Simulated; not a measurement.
# O2SiMn3Dy3, r2SCAN: a self-consistent calculation at fixed positions

Program: an electronic-structure code (development build), plane waves with its own PAW datasets. The cell is a known structure type with other elements put in, then strained and with its atoms displaced. It was generated, and needn't be a real material.

## Input

Lengths are in Å, energies in eV and positions fractional. Keys for the starting density, mixing and convergence are left out.

```yaml
crystal:
  lattice:
    - [6.741065, -0.157229, 0.052251]
    - [-3.506697, 5.883602, 0.011636]
    - [0.0319, 0.02662, 4.174018]
  atoms:
    - { symbol: O, position: [0.361886, 0.683148, 0.936959] }
    - { symbol: O, position: [0.619451, 0.319208, 0.012912] }
    - { symbol: Si, position: [0.033913, 0.991366, 0.556186] }
    - { symbol: Mn, position: [0.25928, 0.99838, 0.02648] }
    - { symbol: Mn, position: [0.79136, 0.75209, 0.01335] }
    - { symbol: Mn, position: [0.009108, 0.262466, 0.049167] }
    - { symbol: Dy, position: [0.608151, 0.020855, 0.529576] }
    - { symbol: Dy, position: [0.441696, 0.445479, 0.526171] }
    - { symbol: Dy, position: [0.04671, 0.583195, 0.491571] }
kpoints:
  mp_grid: { grid: [3, 3, 4], shift: [0.0, 0.5, 0.0] }
magnetization:
  spin_polarized: false
scf:
  occupations: { method: gaussian, width: 0.0148 }
  lower_state_search: standard
hamiltonian:
  pseudopotentials: { kind: paw }
  xc: r2scan
basis:
  ecutwfc: 500
```

## Result

- Free energy: -45323.9420 eV per cell, -5035.9936 eV per atom (its zero depends on the PAW datasets)
- Energy extrapolated to zero smearing: -45323.9393 eV per cell
- Valence electrons: 121
- k-points at the start of the run: 19
- Spin: not polarised

Electrons near each atom are the smooth valence density's integral over a sphere (radii in Å: O 0.95, Si 1.40, Mn 1.40, Dy 1.40). The spheres may overlap, only waves up to 11 Å⁻¹ are summed, and the values aren't ionic charges.

| Atom | Electrons |
|---|---|
| O 1 | 5.50 |
| O 2 | 5.48 |
| Si 3 | 3.35 |
| Mn 4 | 14.33 |
| Mn 5 | 14.25 |
| Mn 6 | 14.19 |
| Dy 7 | 17.83 |
| Dy 8 | 17.84 |
| Dy 9 | 17.90 |

Long-wave Fourier components of the smooth valence density, as its integral over the cell times exp(-iG·r), in electrons:

| h k l | d, Å | Re | Im |
|---|---|---|---|
| 1 -1 0 | 5.947 | -3.63 | 1.20 |
| 0 1 0 | 5.800 | -3.07 | 0.93 |
| 1 0 0 | 5.709 | -1.50 | -2.61 |
| 0 0 1 | 4.173 | -1.40 | 0.04 |
| 1 -1 1 | 3.428 | 14.4 | -7.65 |
| 1 -2 0 | 3.423 | -19.5 | -3.71 |
| 0 1 1 | 3.409 | 13.3 | -0.89 |
| 1 -1 -1 | 3.405 | 18.5 | -7.47 |
| 1 0 1 | 3.402 | 14.8 | -9.07 |
| 2 -1 0 | 3.367 | -17.0 | 5.53 |
| 0 1 -1 | 3.366 | 19.4 | 0.43 |
| 1 0 -1 | 3.337 | 15.4 | 8.37 |
| 1 1 0 | 3.287 | -10.7 | 9.69 |
| 2 -2 0 | 2.973 | 12.4 | -10.4 |

This state isn't known to be the ground state.
